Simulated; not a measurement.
# ScSb, PBE: a self-consistent calculation at fixed positions

Program: an electronic-structure code (development build), plane waves with its own PAW datasets. The cell is a known structure type with other elements put in, then strained and with its atoms displaced. It was generated, and needn't be a real material.

## Input

Lengths are in Å, energies in eV and positions fractional. Keys for the starting density, mixing and convergence are left out.

```yaml
crystal:
  lattice:
    - [0.006503, 2.930796, 2.931811]
    - [2.923191, 0.007818, 2.930496]
    - [2.933236, 2.939525, -0.002227]
  atoms:
    - { symbol: Sc, position: [0.951906, 0.07834, 0.002917] }
    - { symbol: Sb, position: [0.526409, 0.476662, 0.604551] }
kpoints:
  mp_grid: { grid: [5, 5, 5], shift: [0.0, 0.5, 0.5] }
magnetization:
  spin_polarized: false
scf:
  occupations: { method: fermi_dirac }
  lower_state_search: "off"
hamiltonian:
  pseudopotentials: { kind: paw }
  xc: pbe
basis:
  ecutwfc: 420
```

## Result

- Free energy: -8621.2406 eV per cell, -4310.6203 eV per atom (its zero depends on the PAW datasets)
- Energy extrapolated to zero smearing: -8621.2384 eV per cell
- Valence electrons: 26
- k-points at the start of the run: 63
- Spin: not polarised

Electrons near each atom are the smooth valence density's integral over a sphere (radii in Å: Sc 1.40, Sb 1.40). The spheres may overlap, only waves up to 11 Å⁻¹ are summed, and the values aren't ionic charges.

| Atom | Electrons |
|---|---|
| Sc 1 | 9.65 |
| Sb 2 | 13.42 |

Long-wave Fourier components of the smooth valence density, as the integral over the cell of the density times exp(-iG·r), in electrons:

| h k l | d, Å | Re | Im |
|---|---|---|---|
| 0 0 1 | 3.391 | -0.85 | 5.92 |
| 1 1 1 | 3.387 | -0.88 | 4.75 |
| 1 0 0 | 3.377 | -3.08 | 3.71 |
| 0 1 0 | 3.375 | -3.62 | -4.74 |
| 1 1 0 | 2.932 | 14.8 | -1.34 |
| 1 0 1 | 2.931 | 11.7 | -4.66 |
| 0 1 1 | 2.925 | 13.0 | -7.28 |
| 1 1 2 | 2.076 | 5.60 | -6.86 |
| 0 1 -1 | 2.073 | 8.02 | 2.41 |
| 2 1 1 | 2.073 | 8.27 | -4.12 |
| 1 0 -1 | 2.072 | 9.47 | 4.23 |
| 1 2 1 | 2.070 | 8.55 | -5.85 |
| 1 -1 0 | 2.065 | 8.71 | 1.18 |
| 1 0 2 | 1.770 | 2.85 | 5.76 |

This state isn't known to be the ground state.
